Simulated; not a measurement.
# Ir2LuSi2, a composed functional: a self-consistent calculation at fixed positions

Program: an electronic-structure code (development build), plane waves with its own PAW datasets. The cell is a known structure type with other elements put in, at an estimated volume. It was generated, and needn't be a real material.

## Input

Lengths are in Å, energies in eV and positions fractional. Keys for the starting density, mixing and convergence are left out.

```yaml
crystal:
  lattice:
    - [0.0, 4.026264, 0.0]
    - [4.026264, 0.0, 0.0]
    - [2.013132, 2.013132, -4.967403]
  atoms:
    - { symbol: Ir, position: [0.75, 0.25, 0.5] }
    - { symbol: Ir, position: [0.25, 0.75, 0.5] }
    - { symbol: Lu, position: [0.0, 0.0, 0.0] }
    - { symbol: Si, position: [0.362, 0.362, 0.276] }
    - { symbol: Si, position: [0.638, 0.638, 0.724] }
kpoints:
  mp_grid: { grid: [5, 5, 4], shift: [0.0, 0.0, 0.0] }
magnetization:
  spin_polarized: false
scf:
  occupations: { method: fermi_dirac, width: 0.1104 }
  lower_state_search: "off"
hamiltonian:
  pseudopotentials: { kind: paw }
  xc: { exchange: { rpbe: 0.29, pbe: 0.71 }, correlation: lyp }
basis:
  ecutwfc: 420
```

## Result

- Free energy: -39853.6079 eV per cell, -7970.7216 eV per atom (its zero depends on the PAW datasets)
- Energy extrapolated to zero smearing: -39853.5714 eV per cell
- Valence electrons: 67
- k-points at the start of the run: 33
- Spin: not polarised

Electrons near each atom are the smooth valence density's integral over a sphere (radii in Å: Ir 1.40, Lu 1.40, Si 1.40). The spheres may overlap, only waves up to 11 Å⁻¹ are summed, and the values aren't ionic charges.

| Atom | Electrons |
|---|---|
| Ir 1 | 16.55 |
| Ir 2 | 16.55 |
| Lu 3 | 22.83 |
| Si 4 | 4.38 |
| Si 5 | 4.38 |

Long-wave Fourier components of the smooth valence density, as the integral over the cell of the density times exp(-iG·r), in electrons:

| h k l | d, Å | Re | Im |
|---|---|---|---|
| 0 0 1 | 4.967 | -7.20 | 0.00 |
| 0 1 0 | 3.732 | 16.8 | 0.00 |
| 0 1 1 | 3.732 | 16.8 | 0.00 |
| 1 0 0 | 3.732 | 16.8 | 0.00 |
| 1 0 1 | 3.732 | 16.8 | 0.00 |
| 1 1 1 | 2.847 | -0.53 | 0.00 |
| 1 -1 0 | 2.847 | -0.53 | 0.00 |
| 0 1 2 | 2.558 | 16.6 | 0.00 |
| 0 1 -1 | 2.558 | 16.6 | 0.00 |
| 1 0 2 | 2.558 | 16.6 | 0.00 |
| 1 0 -1 | 2.558 | 16.6 | 0.00 |
| 0 0 2 | 2.484 | 29.9 | 0.00 |
| 1 1 0 | 2.470 | 30.8 | 0.00 |
| 1 1 2 | 2.470 | 30.8 | 0.00 |

This state isn't known to be the ground state.
